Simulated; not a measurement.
# S4SnZnCu2, PBE with spin-orbit coupling: a self-consistent calculation at fixed positions

Program: an electronic-structure code (development build), plane waves with its own PAW datasets. The cell is a known structure type with other elements put in, at an estimated volume. It was generated, and needn't be a real material.

## Input

Lengths are in Å, energies in eV and positions fractional. Keys for the starting density, mixing and convergence are left out.

```yaml
crystal:
  lattice:
    - [0.0, 5.436969, 0.0]
    - [5.436969, 0.0, 0.0]
    - [2.718484, 2.718484, -5.314179]
  atoms:
    - { symbol: S, position: [0.39975, 0.39975, 0.7247] }
    - { symbol: S, position: [0.60025, 0.12445, 0.2753] }
    - { symbol: S, position: [0.87555, 0.87555, 0.7247] }
    - { symbol: S, position: [0.12445, 0.60025, 0.2753] }
    - { symbol: Sn, position: [0.5, 0.5, 0.0] }
    - { symbol: Zn, position: [0.0, 0.0, 0.0] }
    - { symbol: Cu, position: [0.75, 0.25, 0.5], spin: 1, spin_axis: [0.41446, 0.41446, -0.81021] }
    - { symbol: Cu, position: [0.25, 0.75, 0.5], spin: 1, spin_axis: [0.41446, 0.41446, -0.81021] }
kpoints:
  mp_grid: { grid: [4, 4, 4], shift: [0.0, 0.0, 0.5] }
magnetization:
  noncollinear: true
  spin_orbit: true
scf:
  occupations: { method: fermi_dirac }
hamiltonian:
  pseudopotentials: { kind: paw_fr }
  xc: pbe
total_charge: 1
basis:
  ecutwfc: 420
```

## Result

- Free energy: -26215.9000 eV per cell, -3276.9875 eV per atom (its zero depends on the PAW datasets)
- Energy extrapolated to zero smearing: -26215.8321 eV per cell
- Valence electrons: 87
- k-points at the start of the run: 32
- Spin: spinor wavefunctions, with every site's spin moment under 0.01 μB

Electrons near each atom are the smooth valence density's integral over a sphere (radii in Å: S 1.32, Sn 1.40, Zn 1.40, Cu 1.40). The spheres may overlap, only waves up to 11 Å⁻¹ are summed, and the values aren't ionic charges.

| Atom | Electrons |
|---|---|
| S 1 | 5.43 |
| S 2 | 5.43 |
| S 3 | 5.43 |
| S 4 | 5.43 |
| Sn 5 | 12.53 |
| Zn 6 | 11.05 |
| Cu 7 | 18.79 |
| Cu 8 | 18.79 |

Long-wave Fourier components of the smooth valence density, as its integral over the cell times exp(-iG·r), in electrons:

| h k l | d, Å | Re | Im |
|---|---|---|---|
| 0 0 1 | 5.314 | -15.6 | 0.00 |
| 0 1 0 | 4.840 | -1.56 | 0.00 |
| 1 0 0 | 4.840 | -1.56 | 0.00 |
| 0 1 1 | 4.840 | -1.56 | 0.00 |
| 1 0 1 | 4.840 | -1.56 | 0.00 |
| 1 -1 0 | 3.845 | -12.8 | 0.00 |
| 1 1 1 | 3.845 | -12.8 | 0.00 |
| 1 1 0 | 3.115 | 46.4 | 10.9 |
| 1 -1 1 | 3.115 | 46.4 | 10.9 |
| 1 -1 -1 | 3.115 | 46.4 | -10.9 |
| 1 1 2 | 3.115 | 46.4 | -10.9 |
| 0 1 -1 | 2.968 | 1.04 | 0.00 |
| 1 0 -1 | 2.968 | 1.04 | 0.00 |
| 0 1 2 | 2.968 | 1.04 | 0.00 |

This state isn't known to be the ground state.
